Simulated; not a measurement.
# SiMg2, a composed functional: a self-consistent calculation at fixed positions

Program: an electronic-structure code (development build), plane waves with its own PAW datasets. The cell is a known structure type with other elements put in, at an estimated volume. It was generated, and needn't be a real material.

## Input

Lengths are in Å, energies in eV and positions fractional. Keys for the starting density, mixing and convergence are left out.

```yaml
crystal:
  lattice:
    - [0.0, 3.119666, 3.119666]
    - [3.119666, 0.0, 3.119666]
    - [3.119666, 3.119666, 0.0]
  atoms:
    - { symbol: Si, position: [0.0, 0.0, 0.0] }
    - { symbol: Mg, position: [0.25, 0.25, 0.25] }
    - { symbol: Mg, position: [0.75, 0.75, 0.75] }
kpoints:
  mp_grid: { grid: [5, 5, 5], shift: [0.0, 0.0, 0.0] }
magnetization:
  spin_polarized: false
scf:
  occupations: { method: cold, width: 0.1901 }
  lower_state_search: "off"
hamiltonian:
  pseudopotentials: { kind: paw }
  xc: { exchange: { b88: 0.14, rpw86: 0.86 }, correlation: pbe }
basis:
  ecutwfc: 420
```

## Result

- Free energy: -4511.9277 eV per cell, -1503.9759 eV per atom (its zero depends on the PAW datasets)
- Energy extrapolated to zero smearing: -4511.9282 eV per cell
- Valence electrons: 24
- k-points at the start of the run: 10
- Spin: not polarised

Electrons near each atom are the smooth valence density's integral over a sphere (radii in Å: Si 1.40, Mg 1.40). The spheres may overlap, only waves up to 11 Å⁻¹ are summed, and the values aren't ionic charges.

| Atom | Electrons |
|---|---|
| Si 1 | 3.44 |
| Mg 2 | 9.03 |
| Mg 3 | 9.03 |

Long-wave Fourier components of the smooth valence density, as its integral over the cell times exp(-iG·r), in electrons:

| h k l | d, Å | Re | Im |
|---|---|---|---|
| 1 1 1 | 3.602 | 1.82 | 0.00 |
| 0 1 0 | 3.602 | 1.82 | 0.00 |
| 1 0 0 | 3.602 | 1.82 | 0.00 |
| 0 0 1 | 3.602 | 1.82 | 0.00 |
| 0 1 1 | 3.120 | -13.1 | 0.00 |
| 1 0 1 | 3.120 | -13.1 | 0.00 |
| 1 1 0 | 3.120 | -13.1 | 0.00 |
| 0 1 -1 | 2.206 | 12.3 | 0.00 |
| 1 0 -1 | 2.206 | 12.3 | 0.00 |
| 1 1 2 | 2.206 | 12.3 | 0.00 |
| 1 2 1 | 2.206 | 12.3 | 0.00 |
| 1 -1 0 | 2.206 | 12.3 | 0.00 |
| 2 1 1 | 2.206 | 12.3 | 0.00 |
| 0 1 2 | 1.881 | -0.17 | 0.00 |

This state isn't known to be the ground state.
